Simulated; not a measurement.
# Al5Se8, r2SCAN: a self-consistent calculation at fixed positions

Program: an electronic-structure code (development build), plane waves with its own PAW datasets. The system is an isolated atom, molecule or cluster in a periodic box.

## Input

Lengths are in Å, energies in eV and positions fractional. Keys for the starting density, mixing and convergence are left out.

```yaml
crystal:
  lattice:
    - [16.557446, 0.0, 0.0]
    - [0.0, 17.015855, 0.0]
    - [0.0, 0.0, 17.254796]
  atoms:
    - { symbol: Al, position: [0.517543873, 0.479312774, 0.491427506] }
    - { symbol: Se, position: [0.38909178, 0.488811594, 0.530346588] }
    - { symbol: Se, position: [0.522087258, 0.511263967, 0.363710496] }
    - { symbol: Se, position: [0.596616435, 0.563295472, 0.556377906] }
    - { symbol: Se, position: [0.572239918, 0.355312178, 0.50541219] }
    - { symbol: Al, position: [0.296143372, 0.411539619, 0.462354468] }
    - { symbol: Al, position: [0.56359863, 0.312447585, 0.63290524] }
    - { symbol: Se, position: [0.342680868, 0.288165237, 0.476694178] }
    - { symbol: Se, position: [0.511336685, 0.40752194, 0.71582522] }
    - { symbol: Al, position: [0.559452484, 0.694278614, 0.55263798] }
    - { symbol: Al, position: [0.580674882, 0.411358983, 0.28417478] }
    - { symbol: Se, position: [0.424947363, 0.711834763, 0.600295621] }
    - { symbol: Se, position: [0.703856628, 0.382493011, 0.325119431] }
kpoints:
  mp_grid: { grid: [1, 1, 1], shift: [0.0, 0.0, 0.0] }
magnetization:
  spin_polarized: true
scf:
  occupations: { method: fermi_dirac, width: 0.0284 }
hamiltonian:
  pseudopotentials: { kind: paw }
  xc: r2scan
basis:
  ecutwfc: 500
```

## Result

- Free energy: -46522.7485 eV per cell, -3578.6730 eV per atom (its zero depends on the PAW datasets)
- Energy extrapolated to zero smearing: -46522.7407 eV per cell
- Valence electrons: 143
- k-points at the start of the run: 1
- Spin: collinear
- Total spin moment of the cell: about 1.0 μB

Electrons near each atom are the smooth valence density's integral over a sphere (radii in Å: Al 1.40, Se 1.40). The spheres may overlap, only waves up to 11 Å⁻¹ are summed, and the values aren't ionic charges. The spin moments are the program's own, from other spheres that don't overlap.

| Atom | Electrons | Spin moment, μB |
|---|---|---|
| Al 1 | 2.69 | -0.02 |
| Se 2 | 15.13 | 0.11 |
| Se 3 | 15.11 | 0.07 |
| Se 4 | 15.15 | 0.06 |
| Se 5 | 15.14 | 0.03 |
| Al 6 | 1.99 | -0.12 |
| Al 7 | 1.93 | -0.13 |
| Se 8 | 14.86 | 0.27 |
| Se 9 | 14.82 | 0.27 |
| Al 10 | 1.88 | -0.13 |
| Al 11 | 1.98 | -0.08 |
| Se 12 | 14.77 | 0.33 |
| Se 13 | 14.89 | 0.21 |

Long-wave Fourier components of the smooth valence density, as its integral over the cell times exp(-iG·r), in electrons:

| h k l | d, Å | Re | Im |
|---|---|---|---|
| 0 0 1 | 17.255 | -106 | 4.97 |
| 0 1 0 | 17.016 | -97.8 | -28.9 |
| 1 0 0 | 16.557 | -109 | 4.92 |
| 0 1 1 | 12.116 | 56.6 | 18.7 |
| 0 1 -1 | 12.116 | 83.5 | 16.7 |
| 1 0 1 | 11.947 | 95.2 | -8.70 |
| 1 0 -1 | 11.947 | 66.2 | 19.0 |
| 1 1 0 | 11.867 | 81.9 | 2.14 |
| 1 -1 0 | 11.867 | 70.8 | -26.0 |
| 1 1 1 | 9.778 | -58.6 | -1.97 |
| 1 1 -1 | 9.778 | -46.6 | -5.70 |
| 1 -1 1 | 9.778 | -70.9 | 19.6 |
| 1 -1 -1 | 9.778 | -42.4 | 1.97 |
| 0 0 2 | 8.627 | 39.0 | -6.82 |

This state isn't known to be the ground state.
